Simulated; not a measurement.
# Ni2Sb2, r2SCAN +U: a self-consistent calculation at fixed positions

Program: an electronic-structure code (development build), plane waves with its own PAW datasets. The cell is a known structure type with other elements put in, at an estimated volume. It was generated, and needn't be a real material.

## Input

Lengths are in Å, energies in eV and positions fractional. Keys for the starting density, mixing and convergence are left out.

```yaml
crystal:
  lattice:
    - [5.56840904, 2.78420452, 2.78420452]
    - [2.78420452, 5.56840904, 2.78420452]
    - [2.78420452, 2.78420452, 5.56840904]
  atoms:
    - { symbol: Ni, position: [0.0, 0.0, 0.0], spin: 3.0 }
    - { symbol: Ni, position: [0.5, 0.5, 0.5], spin: 3.0 }
    - { symbol: Sb, position: [0.25, 0.25, 0.25] }
    - { symbol: Sb, position: [0.75, 0.75, 0.75] }
kpoints:
  mp_grid: { grid: [5, 5, 5], shift: [0.0, 0.0, 0.0] }
magnetization:
  spin_polarized: true
scf:
  occupations: { method: fermi_dirac }
hamiltonian:
  pseudopotentials: { kind: paw }
  xc: r2scan
  hubbard:
    projectors: all-electron-ortho-atomic
    sites: [{ species: Ni, l: d, u_eff: 2.44 }]
basis:
  ecutwfc: 500
```

## Result

- Free energy: -24686.0087 eV per cell, -6171.5022 eV per atom (its zero depends on the PAW datasets)
- Energy extrapolated to zero smearing: -24685.9771 eV per cell
- Valence electrons: 66
- k-points at the start of the run: 63 (the crystal's symmetry wasn't imposed)
- Spin: collinear
- Total spin moment of the cell: about 1.4 μB

Electrons near each atom are the smooth valence density's integral over a sphere (radii in Å: Ni 1.38, Sb 1.40). The spheres may overlap, only waves up to 11 Å⁻¹ are summed, and the values aren't ionic charges. The spin moments are the program's own, from other spheres that don't overlap.

| Atom | Electrons | Spin moment, μB |
|---|---|---|
| Ni 1 | 17.28 | 0.90 |
| Ni 2 | 17.28 | 0.90 |
| Sb 3 | 13.02 | -0.11 |
| Sb 4 | 13.02 | -0.11 |

Long-wave Fourier components of the smooth valence density, as its integral over the cell times exp(-iG·r), in electrons:

| h k l | d, Å | Re | Im |
|---|---|---|---|
| 0 1 1 | 3.215 | 9.37 | 0.00 |
| 1 0 1 | 3.215 | 9.36 | 0.00 |
| 1 1 0 | 3.215 | 9.36 | 0.00 |
| 2 2 2 | 3.215 | 9.39 | 0.00 |
| 1 1 2 | 2.784 | 42.7 | 0.00 |
| 1 2 1 | 2.784 | 42.7 | 0.00 |
| 2 1 1 | 2.784 | 42.7 | 0.00 |
| 0 1 -1 | 1.969 | 32.3 | 0.00 |
| 1 0 -1 | 1.969 | 32.2 | 0.00 |
| 1 -1 0 | 1.969 | 32.2 | 0.00 |
| 2 3 3 | 1.969 | 32.3 | 0.00 |
| 3 2 3 | 1.969 | 32.2 | 0.00 |
| 3 3 2 | 1.969 | 32.2 | 0.00 |
| 2 3 1 | 1.679 | 8.66 | 0.00 |

This state isn't known to be the ground state.
